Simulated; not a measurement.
# Cu3Cl4O2, r2SCAN +U: a self-consistent calculation at fixed positions

Program: an electronic-structure code (development build), plane waves with its own PAW datasets. The cell is a crystal's, with a point defect. It was generated, and needn't be a real material.

## Input

Lengths are in Å, energies in eV and positions fractional. Keys for the starting density, mixing and convergence are left out.

```yaml
crystal:
  lattice:
    - [-3.724186, 4.950762, -0.001072]
    - [3.669917, -0.04332, 4.872091]
    - [3.719147, 4.94684, -0.080767]
  atoms:
    - { symbol: Cu, position: [0.517684, 0.014883, 0.506145], spin: 1.0 }
    - { symbol: Cu, position: [0.992641, 0.504782, 0.516014], spin: -1.0 }
    - { symbol: Cu, position: [0.45969, 0.425236, 0.524691], spin: 1.0 }
    - { symbol: Cl, position: [0.320218, 0.66001, 0.870372], spin: 0.0 }
    - { symbol: Cl, position: [0.929462, 0.838975, 0.338264], spin: 0.0 }
    - { symbol: Cl, position: [0.690925, 0.385679, 0.049195], spin: 0.0 }
    - { symbol: Cl, position: [0.075538, 0.135361, 0.63833], spin: 0.0 }
    - { symbol: O, position: [0.598225, 0.224643, 0.637507], spin: 0.0 }
    - { symbol: O, position: [0.365978, 0.766205, 0.368503], spin: 0.0 }
kpoints:
  mp_grid: { grid: [4, 4, 4], shift: [0.5, 0.5, 0.0] }
magnetization:
  spin_polarized: true
scf:
  occupations: { method: cold, width: 0.0211 }
hamiltonian:
  pseudopotentials: { kind: paw }
  xc: r2scan
  hubbard:
    projectors: all-electron-ortho-atomic
    sites: [{ species: Cu, l: d, u_eff: 5.42 }]
    double_counting: amf
total_charge: -1
basis:
  ecutwfc: 500
```

## Result

- Free energy: -25361.4384 eV per cell, -2817.9376 eV per atom (its zero depends on the PAW datasets)
- Energy extrapolated to zero smearing: -25361.4384 eV per cell
- Valence electrons: 98
- k-points at the start of the run: 32
- Spin: collinear
- Total spin moment of the cell: about 0.0 μB

Electrons near each atom are the smooth valence density's integral over a sphere (radii in Å: Cu 1.40, Cl 1.28, O 0.95). The spheres may overlap, only waves up to 11 Å⁻¹ are summed, and the values aren't ionic charges. The spin moments are the program's own, from other spheres that don't overlap.

| Atom | Electrons | Spin moment, μB |
|---|---|---|
| Cu 1 | 19.11 | 0.54 |
| Cu 2 | 18.48 | -0.80 |
| Cu 3 | 18.80 | 0.76 |
| Cl 4 | 6.30 | -0.06 |
| Cl 5 | 6.30 | -0.02 |
| Cl 6 | 6.22 | -0.01 |
| Cl 7 | 6.38 | 0.01 |
| O 8 | 5.81 | 0.04 |
| O 9 | 5.52 | -0.49 |

Long-wave Fourier components of the smooth valence density, as its integral over the cell times exp(-iG·r), in electrons:

| h k l | d, Å | Re | Im |
|---|---|---|---|
| 0 0 1 | 5.147 | -54.9 | 6.99 |
| 1 0 0 | 5.106 | -18.9 | -2.41 |
| 1 -1 0 | 5.074 | -20.6 | -6.96 |
| 0 1 1 | 5.026 | 16.0 | 4.65 |
| 1 0 1 | 4.948 | 16.3 | 0.30 |
| 0 1 0 | 4.911 | -14.1 | -7.10 |
| 1 -1 -1 | 3.721 | 15.1 | 4.19 |
| 1 -1 1 | 3.515 | 11.4 | 2.47 |
| 1 1 1 | 3.457 | 18.6 | -13.2 |
| 1 0 -1 | 2.997 | 10.2 | 6.07 |
| 2 -1 0 | 2.976 | 8.26 | -2.70 |
| 0 1 2 | 2.972 | -35.5 | -5.25 |
| 1 -2 -1 | 2.936 | 13.0 | -10.3 |
| 1 0 2 | 2.901 | -8.03 | 3.31 |

This state isn't known to be the ground state.
